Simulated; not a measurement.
# C3Ga9, r2SCAN: a self-consistent calculation at fixed positions

Program: an electronic-structure code (development build), plane waves with its own PAW datasets. The cell is a slab in vacuum. It was generated, and needn't be a real material.

## Input

Lengths are in Å, energies in eV and positions fractional. Keys for the starting density, mixing and convergence are left out.

```yaml
crystal:
  lattice:
    - [5.347128, 0.0, 0.0]
    - [-0.01118, -3.762357, 0.0]
    - [0.0, 0.0, 23.74314108]
  atoms:
    - { symbol: C, position: [0.156383, 0.955956, 0.35799813] }
    - { symbol: C, position: [0.656077, 0.008716, 0.47494178] }
    - { symbol: C, position: [0.129874, 0.998089, 0.58198089] }
    - { symbol: Ga, position: [0.628362, 0.964549, 0.36404792] }
    - { symbol: Ga, position: [0.131426, 0.008336, 0.46978343] }
    - { symbol: Ga, position: [0.626661, 0.013475, 0.59489927] }
    - { symbol: Ga, position: [0.372493, 0.482347, 0.41863025] }
    - { symbol: Ga, position: [0.881839, 0.519136, 0.52556198] }
    - { symbol: Ga, position: [0.374157, 0.519862, 0.64200188] }
    - { symbol: Ga, position: [0.885289, 0.500482, 0.41458443] }
    - { symbol: Ga, position: [0.382942, 0.509835, 0.52314822] }
    - { symbol: Ga, position: [0.879202, 0.475591, 0.63929518] }
kpoints:
  mp_grid: { grid: [4, 5, 1], shift: [0.0, 0.5, 0.0] }
magnetization:
  spin_polarized: false
scf:
  occupations: { method: fermi_dirac }
  lower_state_search: "off"
hamiltonian:
  pseudopotentials: { kind: paw }
  xc: r2scan
efield:
  axis: 3
  dipole_correction: true
  amplitude: 0.034
basis:
  ecutwfc: 500
```

## Result

- Free energy: -34850.7900 eV per cell, -2904.2325 eV per atom (its zero depends on the PAW datasets)
- Energy extrapolated to zero smearing: -34850.7096 eV per cell
- Valence electrons: 129
- k-points at the start of the run: 11
- Spin: not polarised

Electrons near each atom are the smooth valence density's integral over a sphere (radii in Å: C 1.06, Ga 1.40). The spheres may overlap, only waves up to 11 Å⁻¹ are summed, and the values aren't ionic charges.

| Atom | Electrons |
|---|---|
| C 1 | 3.11 |
| C 2 | 3.31 |
| C 3 | 3.24 |
| Ga 4 | 11.90 |
| Ga 5 | 12.27 |
| Ga 6 | 12.14 |
| Ga 7 | 12.21 |
| Ga 8 | 12.15 |
| Ga 9 | 11.96 |
| Ga 10 | 12.16 |
| Ga 11 | 12.16 |
| Ga 12 | 12.01 |

Long-wave Fourier components of the smooth valence density, as its integral over the cell times exp(-iG·r), in electrons:

| h k l | d, Å | Re | Im |
|---|---|---|---|
| 0 0 1 | 23.743 | -106 | 4.28 |
| 0 0 2 | 11.872 | 51.2 | -3.41 |
| 0 0 3 | 7.914 | 2.17 | -2.99 |
| 0 0 4 | 5.936 | -27.2 | 9.99 |
| 1 0 0 | 5.347 | -4.91 | 4.59 |
| 1 0 1 | 5.216 | 1.65 | -2.39 |
| 1 0 -1 | 5.216 | 2.73 | -1.74 |
| 1 0 2 | 4.875 | 6.83 | -2.18 |
| 1 0 -2 | 4.875 | 1.50 | -6.03 |
| 0 0 5 | 4.749 | 19.8 | -11.5 |
| 1 0 3 | 4.431 | -16.4 | 5.61 |
| 1 0 -3 | 4.431 | -3.69 | 15.3 |
| 1 0 4 | 3.973 | 21.6 | -5.77 |
| 1 0 -4 | 3.973 | 2.09 | -21.1 |

This state isn't known to be the ground state.
